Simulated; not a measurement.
# Ru8La4, r2SCAN: a self-consistent calculation at fixed positions

Program: an electronic-structure code (development build), plane waves with its own PAW datasets. The cell is a slab in vacuum. It was generated, and needn't be a real material.

## Input

Lengths are in Å, energies in eV and positions fractional. Keys for the starting density, mixing and convergence are left out.

```yaml
crystal:
  lattice:
    - [5.499675, 0.0, 0.0]
    - [0.041854, -5.539287, 0.0]
    - [0.0, 0.0, 24.11255405]
  atoms:
    - { symbol: Ru, position: [0.407567, 0.724976, 0.39327796] }
    - { symbol: Ru, position: [0.930827, 0.265178, 0.56828917] }
    - { symbol: Ru, position: [0.710071, 0.989988, 0.47849105] }
    - { symbol: Ru, position: [0.166135, 0.511889, 0.64736846] }
    - { symbol: Ru, position: [0.424431, 0.227156, 0.38833411] }
    - { symbol: Ru, position: [0.953345, 0.772534, 0.57421212] }
    - { symbol: Ru, position: [0.168528, 0.041352, 0.48310521] }
    - { symbol: Ru, position: [0.721671, 0.524943, 0.64748653] }
    - { symbol: La, position: [0.909571, 0.953442, 0.35251347] }
    - { symbol: La, position: [0.432442, 0.487545, 0.52725556] }
    - { symbol: La, position: [0.931148, 0.482122, 0.43795581] }
    - { symbol: La, position: [0.444334, 0.012001, 0.60418265] }
kpoints:
  mp_grid: { grid: [4, 3, 1], shift: [0.0, 0.5, 0.0] }
magnetization:
  spin_polarized: false
scf:
  occupations: { method: fermi_dirac, width: 0.0325 }
  lower_state_search: "off"
hamiltonian:
  pseudopotentials: { kind: paw }
  xc: r2scan
efield:
  axis: 3
  dipole_correction: true
  amplitude: -0.068
basis:
  ecutwfc: 500
```

## Result

- Free energy: -72176.6111 eV per cell, -6014.7176 eV per atom (its zero depends on the PAW datasets)
- Energy extrapolated to zero smearing: -72176.5716 eV per cell
- Valence electrons: 172
- k-points at the start of the run: 7
- Spin: not polarised

Electrons near each atom are the smooth valence density's integral over a sphere (radii in Å: Ru 1.40, La 1.40). The spheres may overlap, only waves up to 11 Å⁻¹ are summed, and the values aren't ionic charges.

| Atom | Electrons |
|---|---|
| Ru 1 | 14.89 |
| Ru 2 | 15.08 |
| Ru 3 | 14.99 |
| Ru 4 | 15.03 |
| Ru 5 | 14.86 |
| Ru 6 | 15.07 |
| Ru 7 | 15.04 |
| Ru 8 | 15.02 |
| La 9 | 8.19 |
| La 10 | 8.28 |
| La 11 | 8.28 |
| La 12 | 8.24 |

Long-wave Fourier components of the smooth valence density, as its integral over the cell times exp(-iG·r), in electrons:

| h k l | d, Å | Re | Im |
|---|---|---|---|
| 0 0 1 | 24.113 | -139 | 10.9 |
| 0 0 2 | 12.056 | 63.7 | -12.4 |
| 0 0 3 | 8.037 | 7.62 | 3.93 |
| 0 0 4 | 6.028 | -38.5 | 5.90 |
| 0 1 0 | 5.539 | -0.29 | 0.52 |
| 1 0 0 | 5.500 | 8.65 | 0.34 |
| 0 1 1 | 5.399 | -8.09 | -22.4 |
| 0 1 -1 | 5.399 | -4.83 | 25.1 |
| 1 0 1 | 5.362 | -15.3 | 15.5 |
| 1 0 -1 | 5.362 | -1.14 | -16.6 |
| 0 1 2 | 5.033 | 22.6 | 22.5 |
| 0 1 -2 | 5.033 | 18.7 | -33.0 |
| 1 0 2 | 5.003 | 19.6 | -24.5 |
| 1 0 -2 | 5.003 | -3.66 | 27.6 |

This state isn't known to be the ground state.
